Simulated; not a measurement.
# H, PBE: a self-consistent calculation at fixed positions

Program: an electronic-structure code (development build), plane waves with its own PAW datasets. The system is an isolated atom, molecule or cluster in a periodic box.

## Input

Lengths are in Å, energies in eV and positions fractional. Keys for the starting density, mixing and convergence are left out.

```yaml
crystal:
  lattice:
    - [6.663134, 0.0, 0.0]
    - [0.0, 6.314169, 0.0]
    - [0.0, 0.0, 9.035534]
  atoms:
    - { symbol: H, position: [0.570306, 0.442312, 0.3007] }
kpoints:
  mp_grid: { grid: [1, 1, 1], shift: [0.0, 0.0, 0.0] }
magnetization:
  spin_polarized: false
scf:
  occupations: { method: fermi_dirac }
  lower_state_search: "off"
hamiltonian:
  pseudopotentials: { kind: paw }
  xc: pbe
basis:
  ecutwfc: 420
```

## Result

- Free energy: -12.6368 eV per cell, -12.6368 eV per atom (its zero depends on the PAW datasets)
- Energy extrapolated to zero smearing: -12.5675 eV per cell
- Valence electrons: 1
- k-points at the start of the run: 1
- Spin: not polarised

Electrons near each atom are the smooth valence density's integral over a sphere (radii in Å: H 0.66). The spheres may overlap, only waves up to 11 Å⁻¹ are summed, and the values aren't ionic charges.

| Atom | Electrons |
|---|---|
| H 1 | 0.41 |

Long-wave Fourier components of the smooth valence density, as its integral over the cell times exp(-iG·r), in electrons:

| h k l | d, Å | Re | Im |
|---|---|---|---|
| 0 0 1 | 9.036 | -0.29 | -0.88 |
| 1 0 0 | 6.663 | -0.78 | 0.37 |
| 0 1 0 | 6.314 | -0.79 | -0.30 |
| 1 0 1 | 5.363 | 0.55 | 0.58 |
| 1 0 -1 | 5.363 | -0.10 | -0.79 |
| 0 1 1 | 5.176 | -0.03 | 0.79 |
| 0 1 -1 | 5.176 | 0.50 | -0.61 |
| 1 1 0 | 4.583 | 0.74 | -0.06 |
| 1 -1 0 | 4.583 | 0.52 | -0.53 |
| 0 0 2 | 4.518 | -0.59 | 0.44 |
| 1 1 1 | 4.087 | -0.27 | -0.64 |
| 1 1 -1 | 4.087 | -0.16 | 0.67 |
| 1 -1 1 | 4.087 | -0.62 | -0.30 |
| 1 -1 -1 | 4.087 | 0.32 | 0.61 |

This state isn't known to be the ground state.
